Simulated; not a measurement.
# NaBeH3Nb4O5FK, r2SCAN: a self-consistent calculation at fixed positions

Program: an electronic-structure code (development build), plane waves with its own PAW datasets. The cell is a stack of two films. It was generated, and needn't be a real material.

## Input

Lengths are in Å, energies in eV and positions fractional. Keys for the starting density, mixing and convergence are left out.

```yaml
crystal:
  lattice:
    - [3.662447, -0.00137, 0.000657]
    - [-0.00137, 3.664496, -0.000227]
    - [0.002394, -0.000828, 13.343505]
  atoms:
    - { symbol: Na, position: [0.907808, 0.33964, 0.139204] }
    - { symbol: Be, position: [0.409861, 0.847084, 0.047401] }
    - { symbol: H, position: [0.417138, 0.335131, 0.046478] }
    - { symbol: H, position: [0.418661, 0.83476, 0.140082] }
    - { symbol: H, position: [0.912936, 0.843802, 0.047263] }
    - { symbol: Nb, position: [0.0385, 0.657874, 0.28111] }
    - { symbol: Nb, position: [0.535135, 0.163897, 0.283076] }
    - { symbol: O, position: [0.536515, 0.65684, 0.281998] }
    - { symbol: Nb, position: [0.033826, 0.160968, 0.46777] }
    - { symbol: Nb, position: [0.033709, 0.157766, 0.871549] }
    - { symbol: F, position: [0.03365, 0.162481, 0.670623] }
    - { symbol: O, position: [0.531521, 0.159993, 0.478532] }
    - { symbol: O, position: [0.036171, 0.661759, 0.476801] }
    - { symbol: O, position: [0.536314, 0.158204, 0.861997] }
    - { symbol: O, position: [0.028335, 0.663436, 0.863292] }
    - { symbol: K, position: [0.531893, 0.665281, 0.669515] }
kpoints:
  mp_grid: { grid: [5, 5, 2], shift: [0.0, 0.0, 0.0] }
magnetization:
  spin_polarized: false
scf:
  occupations: { method: fermi_dirac, width: 0.1106 }
  lower_state_search: "off"
hamiltonian:
  pseudopotentials: { kind: paw }
  xc: r2scan
basis:
  ecutwfc: 500
```

## Result

- Free energy: -25076.2179 eV per cell, -1567.2636 eV per atom (its zero depends on the PAW datasets)
- Energy extrapolated to zero smearing: -25076.1149 eV per cell
- Valence electrons: 112
- k-points at the start of the run: 26
- Spin: not polarised

Electrons near each atom are the smooth valence density's integral over a sphere (radii in Å: Na 1.40, Be 1.31, H 0.66, Nb 1.40, O 0.95, F 0.96, K 1.40). The spheres may overlap, only waves up to 11 Å⁻¹ are summed, and the values aren't ionic charges.

| Atom | Electrons |
|---|---|
| Na 1 | 8.90 |
| Be 2 | 2.05 |
| H 3 | 0.64 |
| H 4 | 0.79 |
| H 5 | 0.64 |
| Nb 6 | 12.73 |
| Nb 7 | 12.70 |
| O 8 | 6.37 |
| Nb 9 | 12.82 |
| Nb 10 | 12.66 |
| F 11 | 6.71 |
| O 12 | 5.96 |
| O 13 | 5.96 |
| O 14 | 5.95 |
| O 15 | 5.95 |
| K 16 | 7.88 |

Long-wave Fourier components of the smooth valence density, as its integral over the cell times exp(-iG·r), in electrons:

| h k l | d, Å | Re | Im |
|---|---|---|---|
| 0 0 1 | 13.344 | -11.4 | -11.5 |
| 0 0 2 | 6.672 | -13.6 | 17.7 |
| 0 0 3 | 4.448 | -12.1 | 14.7 |
| 0 1 0 | 3.664 | 3.25 | -14.4 |
| 1 0 0 | 3.662 | 15.8 | 0.59 |
| 0 1 -1 | 3.534 | -5.51 | -9.08 |
| 0 1 1 | 3.534 | 0.81 | 6.31 |
| 1 0 1 | 3.532 | 5.60 | 7.05 |
| 1 0 -1 | 3.531 | -2.59 | -2.15 |
| 0 0 4 | 3.336 | -0.75 | 3.23 |
| 0 1 -2 | 3.212 | 4.48 | -14.4 |
| 0 1 2 | 3.212 | 8.63 | 0.17 |
| 1 0 2 | 3.211 | 13.0 | 0.15 |
| 1 0 -2 | 3.210 | 3.93 | -6.26 |

This state isn't known to be the ground state.
